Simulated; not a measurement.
# Lu2Fe4O8, PBE: a self-consistent calculation at fixed positions

Program: an electronic-structure code (development build), plane waves with its own PAW datasets. The cell is a slab in vacuum. It was generated, and needn't be a real material.

## Input

Lengths are in Å, energies in eV and positions fractional. Keys for the starting density, mixing and convergence are left out.

```yaml
crystal:
  lattice:
    - [3.507948, 0.0, 0.0]
    - [-2.455344, 8.464768, 0.0]
    - [0.0, 0.0, 18.279567]
  atoms:
    - { symbol: Lu, position: [0.269856, 0.978983, 0.080833] }
    - { symbol: Lu, position: [0.82455, 0.942041, 0.236822] }
    - { symbol: Fe, position: [0.623535, 0.622266, 0.108216] }
    - { symbol: Fe, position: [0.089419, 0.549141, 0.266252] }
    - { symbol: Fe, position: [0.932046, 0.334882, 0.041856] }
    - { symbol: Fe, position: [0.455041, 0.304245, 0.198917] }
    - { symbol: O, position: [0.449962, 0.342226, 0.101693] }
    - { symbol: O, position: [0.028604, 0.308639, 0.259966] }
    - { symbol: O, position: [0.056822, 0.582352, 0.054339] }
    - { symbol: O, position: [0.583975, 0.546658, 0.213793] }
    - { symbol: O, position: [0.687795, 0.843542, 0.118655] }
    - { symbol: O, position: [0.186238, 0.789208, 0.284673] }
    - { symbol: O, position: [0.843579, 0.124339, 0.032226] }
    - { symbol: O, position: [0.356776, 0.075438, 0.188609] }
kpoints:
  mp_grid: { grid: [5, 2, 1], shift: [0.5, 0.0, 0.0] }
magnetization:
  spin_polarized: false
scf:
  occupations: { method: fermi_dirac }
  lower_state_search: "off"
hamiltonian:
  pseudopotentials: { kind: paw }
  xc: pbe
basis:
  ecutwfc: 420
```

## Result

- Free energy: -51924.3349 eV per cell, -3708.8811 eV per atom (its zero depends on the PAW datasets)
- Energy extrapolated to zero smearing: -51923.9544 eV per cell
- Valence electrons: 162
- k-points at the start of the run: 6
- Spin: not polarised

Electrons near each atom are the smooth valence density's integral over a sphere (radii in Å: Lu 1.40, Fe 1.40, O 0.95). The spheres may overlap, only waves up to 11 Å⁻¹ are summed, and the values aren't ionic charges.

| Atom | Electrons |
|---|---|
| Lu 1 | 23.04 |
| Lu 2 | 22.90 |
| Fe 3 | 15.80 |
| Fe 4 | 15.56 |
| Fe 5 | 15.81 |
| Fe 6 | 16.28 |
| O 7 | 5.62 |
| O 8 | 5.54 |
| O 9 | 5.52 |
| O 10 | 5.60 |
| O 11 | 5.75 |
| O 12 | 5.57 |
| O 13 | 5.67 |
| O 14 | 5.77 |

Long-wave Fourier components of the smooth valence density, as its integral over the cell times exp(-iG·r), in electrons:

| h k l | d, Å | Re | Im |
|---|---|---|---|
| 0 0 1 | 18.280 | 77.1 | -115 |
| 0 0 2 | 9.140 | -30.1 | -73.5 |
| 0 1 0 | 8.465 | 5.01 | -2.73 |
| 0 1 1 | 7.681 | 9.49 | -12.2 |
| 0 1 -1 | 7.681 | 1.70 | -6.09 |
| 0 1 2 | 6.210 | -2.94 | -18.1 |
| 0 1 -2 | 6.210 | 5.31 | -2.53 |
| 0 0 3 | 6.093 | -10.4 | -2.92 |
| 0 1 3 | 4.945 | -6.54 | -5.81 |
| 0 1 -3 | 4.945 | -4.46 | 1.94 |
| 0 0 4 | 4.570 | 27.9 | -30.1 |
| 0 2 0 | 4.232 | 26.2 | 16.3 |
| 0 2 1 | 4.123 | 24.6 | -15.9 |
| 0 2 -1 | 4.123 | -2.74 | 25.1 |

This state isn't known to be the ground state.
